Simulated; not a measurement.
# Ge2Co2Tb, a composed functional: a self-consistent calculation at fixed positions

Program: an electronic-structure code (development build), plane waves with its own PAW datasets. The cell is a known structure type with other elements put in, at an estimated volume. It was generated, and needn't be a real material.

## Input

Lengths are in Å, energies in eV and positions fractional. Keys for the starting density, mixing and convergence are left out.

```yaml
crystal:
  lattice:
    - [0.0, 4.091959, 0.0]
    - [4.091959, 0.0, 0.0]
    - [2.04598, 2.04598, -5.107497]
  atoms:
    - { symbol: Ge, position: [0.38, 0.38, 0.24] }
    - { symbol: Ge, position: [0.62, 0.62, 0.76] }
    - { symbol: Co, position: [0.75, 0.25, 0.5] }
    - { symbol: Co, position: [0.25, 0.75, 0.5] }
    - { symbol: Tb, position: [0.0, 0.0, 0.0] }
kpoints:
  mp_grid: { grid: [5, 5, 4], shift: [0.0, 0.0, 0.0] }
magnetization:
  spin_polarized: false
scf:
  occupations: { method: fermi_dirac }
  lower_state_search: "off"
hamiltonian:
  pseudopotentials: { kind: paw }
  xc: { exchange: { pbe: 0.49, rpbe: 0.51 }, correlation: lyp }
basis:
  ecutwfc: 420
```

## Result

- Free energy: -28792.0634 eV per cell, -5758.4127 eV per atom (its zero depends on the PAW datasets)
- Energy extrapolated to zero smearing: -28791.6043 eV per cell
- Valence electrons: 81
- k-points at the start of the run: 33
- Spin: not polarised

Electrons near each atom are the smooth valence density's integral over a sphere (radii in Å: Ge 1.40, Co 1.39, Tb 1.40). The spheres may overlap, only waves up to 11 Å⁻¹ are summed, and the values aren't ionic charges.

| Atom | Electrons |
|---|---|
| Ge 1 | 13.25 |
| Ge 2 | 13.25 |
| Co 3 | 16.68 |
| Co 4 | 16.68 |
| Tb 5 | 16.98 |

Long-wave Fourier components of the smooth valence density, as its integral over the cell times exp(-iG·r), in electrons:

| h k l | d, Å | Re | Im |
|---|---|---|---|
| 0 0 1 | 5.107 | -13.4 | 0.00 |
| 0 1 0 | 3.799 | -2.30 | 0.00 |
| 0 1 1 | 3.799 | -2.30 | 0.00 |
| 1 0 0 | 3.799 | -2.30 | 0.00 |
| 1 0 1 | 3.799 | -2.30 | 0.00 |
| 1 1 1 | 2.893 | 5.49 | 0.00 |
| 1 -1 0 | 2.893 | 5.49 | 0.00 |
| 0 1 2 | 2.617 | 21.8 | 0.00 |
| 0 1 -1 | 2.617 | 21.8 | 0.00 |
| 1 0 2 | 2.617 | 21.8 | 0.00 |
| 1 0 -1 | 2.617 | 21.8 | 0.00 |
| 0 0 2 | 2.554 | 15.6 | 0.00 |
| 1 1 0 | 2.518 | 33.9 | 0.00 |
| 1 1 2 | 2.518 | 33.9 | 0.00 |

A later search on this cell and these settings reached a state 13 meV per atom lower, so the state above isn't the ground state.
